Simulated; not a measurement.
# SbBaFeO6Dy, PBE: a self-consistent calculation at fixed positions

Program: an electronic-structure code (development build), plane waves with its own PAW datasets. The cell is a crystal's, with a point defect. It was generated, and needn't be a real material.

## Input

Lengths are in Å, energies in eV and positions fractional. Keys for the starting density, mixing and convergence are left out.

```yaml
crystal:
  lattice:
    - [0.259976, 3.969269, 4.042356]
    - [4.394738, 0.066971, 4.235361]
    - [4.264607, 4.032143, 0.197102]
  atoms:
    - { symbol: Sb, position: [0.014634, 0.004918, 0.998317] }
    - { symbol: Ba, position: [0.276519, 0.253484, 0.240283] }
    - { symbol: Fe, position: [0.716583, 0.752161, 0.759684] }
    - { symbol: O, position: [0.759564, 0.23846, 0.248868] }
    - { symbol: O, position: [0.242658, 0.757234, 0.230877] }
    - { symbol: O, position: [0.266421, 0.76954, 0.749271] }
    - { symbol: O, position: [0.782458, 0.239562, 0.760656] }
    - { symbol: O, position: [0.210844, 0.246615, 0.77086] }
    - { symbol: O, position: [0.790909, 0.743184, 0.232718] }
    - { symbol: Dy, position: [0.511009, 0.478967, 0.495498] }
kpoints:
  mp_grid: { grid: [4, 4, 4], shift: [0.5, 0.5, 0.0] }
magnetization:
  spin_polarized: false
scf:
  occupations: { method: fermi_dirac, width: 0.0185 }
  lower_state_search: "off"
hamiltonian:
  pseudopotentials: { kind: paw }
  xc: pbe
basis:
  ecutwfc: 420
```

## Result

- Free energy: -30918.9881 eV per cell, -3091.8988 eV per atom (its zero depends on the PAW datasets)
- Energy extrapolated to zero smearing: -30918.9623 eV per cell
- Valence electrons: 97
- k-points at the start of the run: 32
- Spin: not polarised

Electrons near each atom are the smooth valence density's integral over a sphere (radii in Å: Sb 1.40, Ba 1.40, Fe 1.40, O 0.95, Dy 1.40). The spheres may overlap, only waves up to 11 Å⁻¹ are summed, and the values aren't ionic charges.

| Atom | Electrons |
|---|---|
| Sb 1 | 14.78 |
| Ba 2 | 7.43 |
| Fe 3 | 14.71 |
| O 4 | 5.73 |
| O 5 | 5.81 |
| O 6 | 5.65 |
| O 7 | 5.80 |
| O 8 | 5.85 |
| O 9 | 5.69 |
| Dy 10 | 18.38 |

Long-wave Fourier components of the smooth valence density, as its integral over the cell times exp(-iG·r), in electrons:

| h k l | d, Å | Re | Im |
|---|---|---|---|
| 1 1 1 | 4.887 | 2.49 | -10.2 |
| 0 1 0 | 4.783 | -2.85 | 4.88 |
| 0 0 1 | 4.593 | -1.05 | 7.13 |
| 1 0 0 | 4.499 | -4.57 | 7.24 |
| 0 1 1 | 4.184 | 17.8 | 3.81 |
| 1 1 0 | 4.027 | 18.1 | -3.99 |
| 1 0 1 | 3.966 | 17.9 | -3.26 |
| 1 2 1 | 3.049 | 27.2 | 2.86 |
| 1 1 2 | 2.925 | 26.8 | 2.27 |
| 1 -1 0 | 2.834 | 25.1 | 0.04 |
| 0 1 -1 | 2.827 | 25.7 | 0.67 |
| 2 1 1 | 2.824 | 25.5 | 0.82 |
| 1 0 -1 | 2.773 | 25.3 | 0.07 |
| 1 2 2 | 2.594 | -4.27 | 4.29 |

This state isn't known to be the ground state.
